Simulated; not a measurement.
# Hg4Pt4Hf2Ge4, PBE: a self-consistent calculation at fixed positions

Program: an electronic-structure code (development build), plane waves with its own PAW datasets. The cell is a stack of two films. It was generated, and needn't be a real material.

## Input

Lengths are in Å, energies in eV and positions fractional. Keys for the starting density, mixing and convergence are left out.

```yaml
crystal:
  lattice:
    - [3.403173, 0.06505, -0.013688]
    - [0.083434, 4.508944, -0.006517]
    - [-0.07118, -0.026424, 17.961042]
  atoms:
    - { symbol: Hg, position: [0.59454, 0.598314, 0.059488] }
    - { symbol: Hg, position: [0.621532, 0.973407, 0.200923] }
    - { symbol: Hg, position: [0.565672, 0.363251, 0.328571] }
    - { symbol: Hg, position: [0.59419, 0.746221, 0.440346] }
    - { symbol: Pt, position: [0.091012, 0.078182, 0.056614] }
    - { symbol: Pt, position: [0.031725, 0.524887, 0.205727] }
    - { symbol: Pt, position: [0.060205, 0.883806, 0.324372] }
    - { symbol: Pt, position: [0.081858, 0.232932, 0.454363] }
    - { symbol: Hf, position: [0.00628, 0.074263, 0.737381] }
    - { symbol: Hf, position: [0.510674, 0.078201, 0.914845] }
    - { symbol: Ge, position: [0.968193, 0.525528, 0.624532] }
    - { symbol: Ge, position: [0.544595, 0.05706, 0.609996] }
    - { symbol: Ge, position: [0.115483, 0.557462, 0.885641] }
    - { symbol: Ge, position: [0.51189, 0.574239, 0.764733] }
kpoints:
  mp_grid: { grid: [5, 4, 1], shift: [0.0, 0.5, 0.5] }
magnetization:
  spin_polarized: false
scf:
  occupations: { method: gaussian, width: 0.028 }
  lower_state_search: "off"
hamiltonian:
  pseudopotentials: { kind: paw }
  xc: pbe
basis:
  ecutwfc: 420
```

## Result

- Free energy: -153966.6976 eV per cell, -10997.6213 eV per atom (its zero depends on the PAW datasets)
- Energy extrapolated to zero smearing: -153966.6969 eV per cell
- Valence electrons: 260
- k-points at the start of the run: 10
- Spin: not polarised

Electrons near each atom are the smooth valence density's integral over a sphere (radii in Å: Hg 1.40, Pt 1.40, Hf 1.40, Ge 1.40). The spheres may overlap, only waves up to 11 Å⁻¹ are summed, and the values aren't ionic charges.

| Atom | Electrons |
|---|---|
| Hg 1 | 18.61 |
| Hg 2 | 18.80 |
| Hg 3 | 18.77 |
| Hg 4 | 18.73 |
| Pt 5 | 16.82 |
| Pt 6 | 17.01 |
| Pt 7 | 17.09 |
| Pt 8 | 16.84 |
| Hf 9 | 23.89 |
| Hf 10 | 23.83 |
| Ge 11 | 12.76 |
| Ge 12 | 12.79 |
| Ge 13 | 13.01 |
| Ge 14 | 13.00 |

Long-wave Fourier components of the smooth valence density, as its integral over the cell times exp(-iG·r), in electrons:

| h k l | d, Å | Re | Im |
|---|---|---|---|
| 0 0 1 | 17.961 | 4.40 | -14.6 |
| 0 0 2 | 8.980 | -16.7 | 14.6 |
| 0 0 3 | 5.987 | 13.8 | -13.1 |
| 0 1 0 | 4.506 | 18.5 | -5.90 |
| 0 0 4 | 4.490 | -2.42 | 17.5 |
| 0 1 -1 | 4.374 | -8.53 | -6.68 |
| 0 1 1 | 4.368 | 18.0 | 9.54 |
| 0 1 -2 | 4.032 | -3.37 | -2.88 |
| 0 1 2 | 4.024 | 4.18 | -1.27 |
| 0 1 -3 | 3.605 | 0.12 | -12.0 |
| 0 1 3 | 3.596 | 13.2 | -5.68 |
| 0 0 5 | 3.592 | -7.41 | -14.1 |
| 1 0 0 | 3.401 | -3.77 | 10.2 |
| 1 0 -1 | 3.347 | -21.2 | -12.0 |

This state isn't known to be the ground state.
